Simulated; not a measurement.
# O6La2Co2, r2SCAN: a self-consistent calculation at fixed positions

Program: an electronic-structure code (development build), plane waves with its own PAW datasets. The cell is a slab in vacuum. It was generated, and needn't be a real material.

## Input

Lengths are in Å, energies in eV and positions fractional. Keys for the starting density, mixing and convergence are left out.

```yaml
crystal:
  lattice:
    - [5.396966, 0.0, 0.0]
    - [2.655084, 4.734564, 0.0]
    - [0.0, 0.0, 20.63570436]
  atoms:
    - { symbol: O, position: [0.490015, 0.433948, 0.517993] }
    - { symbol: O, position: [0.75097, 0.825562, 0.43823863] }
    - { symbol: La, position: [0.841931, 0.286653, 0.42232589] }
    - { symbol: La, position: [0.486426, 0.952987, 0.53322598] }
    - { symbol: O, position: [0.257922, 0.866486, 0.42797939] }
    - { symbol: O, position: [0.959887, 0.935444, 0.54592109] }
    - { symbol: O, position: [0.005281, 0.416725, 0.53611852] }
    - { symbol: O, position: [0.28839, 0.326697, 0.41190743] }
    - { symbol: Co, position: [0.170966, 0.594942, 0.47097362] }
    - { symbol: Co, position: [0.785166, 0.282234, 0.58809257] }
kpoints:
  mp_grid: { grid: [4, 4, 1], shift: [0.5, 0.0, 0.0] }
magnetization:
  spin_polarized: false
scf:
  occupations: { method: fermi_dirac }
  lower_state_search: "off"
hamiltonian:
  pseudopotentials: { kind: paw }
  xc: r2scan
efield:
  axis: 3
  dipole_correction: true
  amplitude: -0.168
basis:
  ecutwfc: 500
```

## Result

- Free energy: -26204.6109 eV per cell, -2620.4611 eV per atom (its zero depends on the PAW datasets)
- Energy extrapolated to zero smearing: -26204.4975 eV per cell
- Valence electrons: 92
- k-points at the start of the run: 8
- Spin: not polarised

Electrons near each atom are the smooth valence density's integral over a sphere (radii in Å: O 0.95, La 1.40, Co 1.39). The spheres may overlap, only waves up to 11 Å⁻¹ are summed, and the values aren't ionic charges.

| Atom | Electrons |
|---|---|
| O 1 | 5.71 |
| O 2 | 5.57 |
| La 3 | 8.10 |
| La 4 | 8.13 |
| O 5 | 5.59 |
| O 6 | 5.60 |
| O 7 | 5.61 |
| O 8 | 5.60 |
| Co 9 | 17.60 |
| Co 10 | 16.70 |

Long-wave Fourier components of the smooth valence density, as its integral over the cell times exp(-iG·r), in electrons:

| h k l | d, Å | Re | Im |
|---|---|---|---|
| 0 0 1 | 20.636 | -84.4 | -1.30 |
| 0 0 2 | 10.318 | 63.9 | 2.32 |
| 0 0 3 | 6.879 | -36.8 | -2.86 |
| 0 0 4 | 5.159 | 10.5 | 2.88 |
| 0 1 0 | 4.735 | -11.1 | -9.38 |
| 1 0 0 | 4.707 | 10.9 | 2.02 |
| 1 1 0 | 4.670 | 12.4 | 6.82 |
| 0 1 1 | 4.615 | 17.7 | 7.84 |
| 0 1 -1 | 4.615 | 3.66 | 5.47 |
| 1 0 1 | 4.589 | -20.5 | 0.05 |
| 1 0 -1 | 4.589 | 0.62 | -0.74 |
| 1 1 1 | 4.555 | -5.93 | -1.24 |
| 1 1 -1 | 4.555 | -15.0 | -14.0 |
| 0 1 2 | 4.303 | -22.0 | -2.00 |

This state isn't known to be the ground state.
